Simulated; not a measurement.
# Si8H14FeMg2, a composed functional +U: a self-consistent calculation at fixed positions

Program: an electronic-structure code (development build), plane waves with its own PAW datasets. The cell is a stack of two films. It was generated, and needn't be a real material.

## Input

Lengths are in Å, energies in eV and positions fractional. Keys for the starting density, mixing and convergence are left out.

```yaml
crystal:
  lattice:
    - [4.160099, 0.001273, -0.011789]
    - [-2.081152, -3.604252, 0.007228]
    - [-0.06569, -0.008583, 23.127913]
  atoms:
    - { symbol: Si, position: [0.661342, 0.325993, 0.137294] }
    - { symbol: Si, position: [0.660698, 0.3243, 0.331831] }
    - { symbol: Si, position: [0.646357, 0.312299, 0.526079] }
    - { symbol: Si, position: [0.617294, 0.297969, 0.720842] }
    - { symbol: Si, position: [0.964238, 0.963924, 0.166415] }
    - { symbol: Si, position: [0.982563, 0.973061, 0.360102] }
    - { symbol: Si, position: [0.978797, 0.986738, 0.555981] }
    - { symbol: Si, position: [0.957822, 0.988653, 0.745911] }
    - { symbol: H, position: [0.635589, 0.300932, 0.087837] }
    - { symbol: H, position: [0.644588, 0.300402, 0.282499] }
    - { symbol: H, position: [0.649332, 0.325357, 0.473507] }
    - { symbol: H, position: [0.624895, 0.29656, 0.66685] }
    - { symbol: H, position: [0.961162, 0.965793, 0.02737] }
    - { symbol: H, position: [0.989389, 0.987986, 0.220703] }
    - { symbol: H, position: [0.966645, 0.969902, 0.412624] }
    - { symbol: H, position: [0.954894, 0.960148, 0.609482] }
    - { symbol: H, position: [0.834774, 0.669746, 0.935722] }
    - { symbol: H, position: [0.955909, 0.496532, 0.844526] }
    - { symbol: H, position: [0.48238, 0.019504, 0.842729] }
    - { symbol: H, position: [0.366865, 0.200296, 0.936326] }
    - { symbol: H, position: [0.831735, 0.203121, 0.935131] }
    - { symbol: H, position: [0.500932, 0.529134, 0.847008] }
    - { symbol: Fe, position: [0.643356, 0.333877, 0.893303] }
    - { symbol: Mg, position: [0.324245, 0.692968, 0.936234] }
    - { symbol: Mg, position: [0.001824, 0.011833, 0.844685] }
kpoints:
  mp_grid: { grid: [5, 5, 1], shift: [0.0, 0.0, 0.5] }
magnetization:
  spin_polarized: false
scf:
  occupations: { method: fermi_dirac }
  lower_state_search: "off"
hamiltonian:
  pseudopotentials: { kind: paw }
  xc: { exchange: slater, correlation: none }
  hubbard:
    projectors: all-electron-ortho-atomic
    sites: [{ species: Fe, l: d, u_eff: 4.96 }]
basis:
  ecutwfc: 420
```

## Result

- Free energy: -12931.1268 eV per cell, -517.2451 eV per atom (its zero depends on the PAW datasets)
- Energy extrapolated to zero smearing: -12930.9977 eV per cell
- Valence electrons: 82
- k-points at the start of the run: 13
- Spin: not polarised

Electrons near each atom are the smooth valence density's integral over a sphere (radii in Å: Si 1.40, H 0.66, Fe 1.40, Mg 1.40). The spheres may overlap, only waves up to 11 Å⁻¹ are summed, and the values aren't ionic charges.

| Atom | Electrons |
|---|---|
| Si 1 | 3.75 |
| Si 2 | 3.78 |
| Si 3 | 3.69 |
| Si 4 | 3.67 |
| Si 5 | 3.65 |
| Si 6 | 3.71 |
| Si 7 | 3.67 |
| Si 8 | 3.30 |
| H 9 | 0.92 |
| H 10 | 0.93 |
| H 11 | 0.87 |
| H 12 | 0.84 |
| H 13 | 0.44 |
| H 14 | 0.84 |
| H 15 | 0.87 |
| H 16 | 0.85 |
| H 17 | 0.68 |
| H 18 | 0.66 |
| H 19 | 0.66 |
| H 20 | 0.76 |
| H 21 | 0.70 |
| H 22 | 0.66 |
| Fe 23 | 17.17 |
| Mg 24 | 9.10 |
| Mg 25 | 9.40 |

Eigenvalues of the Hubbard occupation matrices (for one spin):

- Fe 23 3d: 0.48 0.51 0.90 0.91 0.91

Long-wave Fourier components of the smooth valence density, as its integral over the cell times exp(-iG·r), in electrons:

| h k l | d, Å | Re | Im |
|---|---|---|---|
| 0 0 1 | 23.128 | 22.0 | 20.7 |
| 0 0 2 | 11.564 | 2.50 | 29.1 |
| 0 0 3 | 7.709 | -15.0 | 22.3 |
| 0 0 4 | 5.782 | -22.0 | 7.81 |
| 0 0 5 | 4.625 | -19.7 | 8.11 |
| 0 0 6 | 3.855 | -4.89 | -11.6 |
| 1 -1 0 | 3.604 | 2.23 | -14.9 |
| 0 1 0 | 3.604 | 3.79 | -12.7 |
| 1 0 0 | 3.602 | -0.70 | 13.4 |
| 1 -1 -1 | 3.564 | -9.02 | -3.33 |
| 1 0 -1 | 3.562 | -3.60 | 1.51 |
| 0 1 1 | 3.561 | -0.84 | -0.91 |
| 0 1 -1 | 3.560 | -8.72 | -1.64 |
| 1 -1 1 | 3.558 | -1.63 | -2.20 |

This state isn't known to be the ground state.
